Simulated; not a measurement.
# I12C4H4, a composed functional: a self-consistent calculation at fixed positions

Program: an electronic-structure code (development build), plane waves with its own PAW datasets. The cell is strained, with displaced atoms. It was generated, and needn't be a real material.

## Input

Lengths are in Å, energies in eV and positions fractional. Keys for the starting density, mixing and convergence are left out.

```yaml
crystal:
  lattice:
    - [10.001756, 5.620942, -0.109128]
    - [-3.443376, 5.810527, -0.117227]
    - [0.004464, -0.146657, 7.251772]
  atoms:
    - { symbol: I, position: [0.176898, 0.860031, 0.995779] }
    - { symbol: I, position: [0.681545, 0.367677, 0.007419] }
    - { symbol: I, position: [0.164045, 0.193153, 0.492228] }
    - { symbol: I, position: [0.654124, 0.700803, 0.495077] }
    - { symbol: I, position: [0.474043, 0.837937, 0.99168] }
    - { symbol: I, position: [0.971567, 0.331637, 0.005095] }
    - { symbol: I, position: [0.314572, 0.642492, 0.495956] }
    - { symbol: I, position: [0.81646, 0.128894, 0.495798] }
    - { symbol: I, position: [0.341899, 0.303504, 0.996737] }
    - { symbol: I, position: [0.844777, 0.803029, 0.005243] }
    - { symbol: I, position: [0.028027, 0.668181, 0.508998] }
    - { symbol: I, position: [0.52049, 0.163904, 0.50908] }
    - { symbol: C, position: [0.332698, 0.00946, 0.091675] }
    - { symbol: C, position: [0.832916, 0.499137, 0.093816] }
    - { symbol: C, position: [0.166353, 0.495725, 0.589181] }
    - { symbol: C, position: [0.66654, 0.005303, 0.597293] }
    - { symbol: H, position: [0.325574, 0.999359, 0.237907] }
    - { symbol: H, position: [0.831635, 0.50859, 0.239888] }
    - { symbol: H, position: [0.164739, 0.494303, 0.739931] }
    - { symbol: H, position: [0.665954, 0.0009, 0.739859] }
kpoints:
  mp_grid: { grid: [2, 3, 3], shift: [0.0, 0.0, 0.5] }
magnetization:
  spin_polarized: false
scf:
  occupations: { method: fermi_dirac, width: 0.051 }
  lower_state_search: "off"
hamiltonian:
  pseudopotentials: { kind: paw }
  xc: { exchange: r2scan, correlation: pbesol }
basis:
  ecutwfc: 500
```

## Result

- Free energy: -91521.2696 eV per cell, -4576.0635 eV per atom (its zero depends on the PAW datasets)
- Energy extrapolated to zero smearing: -91521.2696 eV per cell
- Valence electrons: 224
- k-points at the start of the run: 10
- Spin: not polarised

Electrons near each atom are the smooth valence density's integral over a sphere (radii in Å: I 1.40, C 1.06, H 0.66). The spheres may overlap, only waves up to 11 Å⁻¹ are summed, and the values aren't ionic charges.

| Atom | Electrons |
|---|---|
| I 1 | 15.14 |
| I 2 | 15.23 |
| I 3 | 15.12 |
| I 4 | 15.12 |
| I 5 | 15.12 |
| I 6 | 15.17 |
| I 7 | 15.17 |
| I 8 | 15.19 |
| I 9 | 15.12 |
| I 10 | 15.10 |
| I 11 | 15.17 |
| I 12 | 15.15 |
| C 13 | 4.01 |
| C 14 | 4.14 |
| C 15 | 4.06 |
| C 16 | 4.10 |
| H 17 | 0.90 |
| H 18 | 0.92 |
| H 19 | 0.87 |
| H 20 | 0.95 |

Long-wave Fourier components of the smooth valence density, as its integral over the cell times exp(-iG·r), in electrons:

| h k l | d, Å | Re | Im |
|---|---|---|---|
| 1 0 0 | 11.468 | -0.12 | -1.10 |
| 0 0 1 | 7.247 | 0.04 | -0.45 |
| 0 1 0 | 6.749 | 1.92 | 1.10 |
| 1 0 -1 | 6.182 | -0.28 | 2.99 |
| 1 0 1 | 6.073 | 2.78 | 0.09 |
| 1 -1 0 | 5.877 | -12.9 | -1.41 |
| 1 1 0 | 5.758 | -9.32 | 1.21 |
| 2 0 0 | 5.734 | -14.7 | 0.04 |
| 0 1 -1 | 5.029 | -0.55 | -2.11 |
| 0 1 1 | 4.854 | -2.89 | 0.08 |
| 1 -1 1 | 4.612 | -6.55 | -31.5 |
| 1 1 -1 | 4.599 | 10.8 | -30.6 |
| 2 0 -1 | 4.541 | -6.45 | 31.1 |
| 1 -1 -1 | 4.519 | 7.12 | -27.0 |

This state isn't known to be the ground state.
